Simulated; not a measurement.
# Ti2Pd2, PBE: a self-consistent calculation at fixed positions

Program: an electronic-structure code (development build), plane waves with its own PAW datasets. The cell is strained, with displaced atoms. It was generated, and needn't be a real material.

## Input

Lengths are in Å, energies in eV and positions fractional. Keys for the starting density, mixing and convergence are left out.

```yaml
crystal:
  lattice:
    - [6.373615, 0.209958, -0.033158]
    - [0.104979, 3.158326, -0.031306]
    - [-0.016579, -0.031306, 2.965656]
  atoms:
    - { symbol: Ti, position: [0.271138, 0.508087, 0.473759] }
    - { symbol: Ti, position: [0.744338, 0.480484, 0.442678] }
    - { symbol: Pd, position: [0.999818, 0.041886, 0.02915] }
    - { symbol: Pd, position: [0.519409, 0.017828, 0.003614] }
kpoints:
  mp_grid: { grid: [3, 6, 6], shift: [0.0, 0.0, 0.5] }
magnetization:
  spin_polarized: false
scf:
  occupations: { method: cold, width: 0.2733 }
  lower_state_search: "off"
hamiltonian:
  pseudopotentials: { kind: paw }
  xc: pbe
basis:
  ecutwfc: 420
```

## Result

- Free energy: -18946.3289 eV per cell, -4736.5822 eV per atom (its zero depends on the PAW datasets)
- Energy extrapolated to zero smearing: -18946.3094 eV per cell
- Valence electrons: 60
- k-points at the start of the run: 54
- Spin: not polarised

Electrons near each atom are the smooth valence density's integral over a sphere (radii in Å: Ti 1.40, Pd 1.40). The spheres may overlap, only waves up to 11 Å⁻¹ are summed, and the values aren't ionic charges.

| Atom | Electrons |
|---|---|
| Ti 1 | 11.01 |
| Ti 2 | 11.24 |
| Pd 3 | 17.52 |
| Pd 4 | 17.68 |

Long-wave Fourier components of the smooth valence density, as its integral over the cell times exp(-iG·r), in electrons:

| h k l | d, Å | Re | Im |
|---|---|---|---|
| 1 0 0 | 6.363 | -1.65 | 2.08 |
| 2 0 0 | 3.181 | 9.00 | -1.45 |
| 0 1 0 | 3.153 | 8.58 | -5.09 |
| 0 0 1 | 2.965 | 9.05 | -6.15 |
| 1 1 0 | 2.902 | 2.35 | -0.35 |
| 1 -1 0 | 2.754 | -0.39 | 2.94 |
| 1 0 -1 | 2.698 | -0.28 | 3.04 |
| 1 0 1 | 2.678 | 2.28 | 0.11 |
| 2 1 0 | 2.317 | 28.1 | -6.12 |
| 0 1 -1 | 2.182 | 27.0 | -3.80 |
| 2 0 -1 | 2.180 | 26.2 | -4.02 |
| 2 -1 0 | 2.169 | 26.6 | -0.32 |
| 2 0 1 | 2.159 | 26.0 | -1.97 |
| 0 1 1 | 2.139 | 25.1 | -1.58 |

This state isn't known to be the ground state.
